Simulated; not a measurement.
# ReSc6YSr2, PBE: a self-consistent calculation at fixed positions

Program: an electronic-structure code (development build), plane waves with its own PAW datasets. The cell is disordered. It was generated, and needn't be a real material.

## Input

Lengths are in Å, energies in eV and positions fractional. Keys for the starting density, mixing and convergence are left out.

```yaml
crystal:
  lattice:
    - [6.445217, 1.072007, -0.024049]
    - [0.677386, 5.573481, 0.820798]
    - [0.067992, -0.062112, 6.011633]
  atoms:
    - { symbol: Re, position: [0.231505, 0.908646, 0.928428] }
    - { symbol: Sc, position: [0.610103, 0.581237, 0.963212] }
    - { symbol: Sc, position: [0.265234, 0.482462, 0.169852] }
    - { symbol: Sc, position: [0.866826, 0.607935, 0.312713] }
    - { symbol: Sc, position: [0.086556, 0.339288, 0.686937] }
    - { symbol: Sc, position: [0.658511, 0.270689, 0.462622] }
    - { symbol: Sc, position: [0.05131, 0.100745, 0.299941] }
    - { symbol: "Y", position: [0.492012, 0.982533, 0.222883] }
    - { symbol: Sr, position: [0.806063, 0.075512, 0.905843] }
    - { symbol: Sr, position: [0.332204, 0.67625, 0.56936] }
kpoints:
  mp_grid: { grid: [3, 4, 3], shift: [0.5, 0.5, 0.5] }
magnetization:
  spin_polarized: false
scf:
  occupations: { method: fermi_dirac }
  lower_state_search: "off"
hamiltonian:
  pseudopotentials: { kind: paw }
  xc: pbe
basis:
  ecutwfc: 420
```

## Result

- Free energy: -34609.0258 eV per cell, -3460.9026 eV per atom (its zero depends on the PAW datasets)
- Energy extrapolated to zero smearing: -34608.8627 eV per cell
- Valence electrons: 112
- k-points at the start of the run: 18
- Spin: not polarised

Electrons near each atom are the smooth valence density's integral over a sphere (radii in Å: Re 1.40, Sc 1.40, Y 1.40, Sr 1.40). The spheres may overlap, only waves up to 11 Å⁻¹ are summed, and the values aren't ionic charges.

| Atom | Electrons |
|---|---|
| Re 1 | 13.98 |
| Sc 2 | 9.87 |
| Sc 3 | 9.96 |
| Sc 4 | 9.92 |
| Sc 5 | 9.78 |
| Sc 6 | 9.87 |
| Sc 7 | 9.93 |
| Y 8 | 9.50 |
| Sr 9 | 8.48 |
| Sr 10 | 8.54 |

Long-wave Fourier components of the smooth valence density, as its integral over the cell times exp(-iG·r), in electrons:

| h k l | d, Å | Re | Im |
|---|---|---|---|
| 1 0 0 | 6.272 | 1.38 | -9.13 |
| 0 0 1 | 5.953 | 6.95 | -12.6 |
| 0 1 0 | 5.396 | -0.38 | -1.87 |
| 1 1 0 | 4.811 | 11.5 | -14.1 |
| 1 0 -1 | 4.392 | -8.60 | -7.39 |
| 0 1 1 | 4.309 | 9.75 | 11.6 |
| 1 0 1 | 4.247 | -0.96 | -3.22 |
| 1 1 1 | 3.937 | 8.75 | 3.78 |
| 0 1 -1 | 3.746 | 8.23 | 10.3 |
| 1 -1 0 | 3.620 | -5.03 | 5.13 |
| 1 1 -1 | 3.573 | -2.21 | -15.4 |
| 1 -1 -1 | 3.261 | 13.9 | 0.67 |
| 2 0 0 | 3.136 | -9.35 | -8.50 |
| 2 1 0 | 3.117 | -10.2 | -6.77 |

This state isn't known to be the ground state.
